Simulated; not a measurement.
# S2NiMoO6, a composed functional: a self-consistent calculation at fixed positions

Program: an electronic-structure code (development build), plane waves with its own PAW datasets. The cell is a known structure type with other elements put in, at an estimated volume. It was generated, and needn't be a real material.

## Input

Lengths are in Å, energies in eV and positions fractional. Keys for the starting density, mixing and convergence are left out.

```yaml
crystal:
  lattice:
    - [0.0, 3.70416467, 3.70416467]
    - [3.70416467, 0.0, 3.70416467]
    - [3.70416467, 3.70416467, 0.0]
  atoms:
    - { symbol: S, position: [0.25, 0.25, 0.25] }
    - { symbol: S, position: [0.75, 0.75, 0.75] }
    - { symbol: Ni, position: [0.0, 0.0, 0.0] }
    - { symbol: Mo, position: [0.5, 0.5, 0.5] }
    - { symbol: O, position: [0.7395, 0.2605, 0.2605] }
    - { symbol: O, position: [0.2605, 0.7395, 0.2605] }
    - { symbol: O, position: [0.2605, 0.7395, 0.7395] }
    - { symbol: O, position: [0.7395, 0.2605, 0.7395] }
    - { symbol: O, position: [0.2605, 0.2605, 0.7395] }
    - { symbol: O, position: [0.7395, 0.7395, 0.2605] }
kpoints:
  mp_grid: { grid: [4, 4, 4], shift: [0.0, 0.0, 0.0] }
magnetization:
  spin_polarized: false
scf:
  occupations: { method: methfessel_paxton, width: 0.1583 }
  lower_state_search: "off"
hamiltonian:
  pseudopotentials: { kind: paw }
  xc: { exchange: r2scan, correlation: pbesol }
basis:
  ecutwfc: 500
```

## Result

- Free energy: -16044.9297 eV per cell, -1604.4930 eV per atom (its zero depends on the PAW datasets)
- Energy extrapolated to zero smearing: -16044.9259 eV per cell
- Valence electrons: 80
- k-points at the start of the run: 8
- Spin: not polarised

Electrons near each atom are the smooth valence density's integral over a sphere (radii in Å: S 1.32, Ni 1.38, Mo 1.40, O 0.95). The spheres may overlap, only waves up to 11 Å⁻¹ are summed, and the values aren't ionic charges.

| Atom | Electrons |
|---|---|
| S 1 | 4.77 |
| S 2 | 4.77 |
| Ni 3 | 18.37 |
| Mo 4 | 15.65 |
| O 5 | 5.78 |
| O 6 | 5.78 |
| O 7 | 5.78 |
| O 8 | 5.78 |
| O 9 | 5.78 |
| O 10 | 5.78 |

Long-wave Fourier components of the smooth valence density, as its integral over the cell times exp(-iG·r), in electrons:

| h k l | d, Å | Re | Im |
|---|---|---|---|
| 0 0 1 | 4.277 | 3.28 | 0.00 |
| 0 1 0 | 4.277 | 3.28 | 0.00 |
| 1 0 0 | 4.277 | 3.28 | 0.00 |
| 1 1 1 | 4.277 | 3.28 | 0.00 |
| 0 1 1 | 3.704 | 26.9 | 0.00 |
| 1 0 1 | 3.704 | 26.9 | 0.00 |
| 1 1 0 | 3.704 | 26.9 | 0.00 |
| 1 2 1 | 2.619 | 14.7 | 0.00 |
| 2 1 1 | 2.619 | 14.7 | 0.00 |
| 0 1 -1 | 2.619 | 14.7 | 0.00 |
| 1 0 -1 | 2.619 | 14.7 | 0.00 |
| 1 1 2 | 2.619 | 14.7 | 0.00 |
| 1 -1 0 | 2.619 | 14.7 | 0.00 |
| 0 1 2 | 2.234 | 6.58 | 0.00 |

This state isn't known to be the ground state.
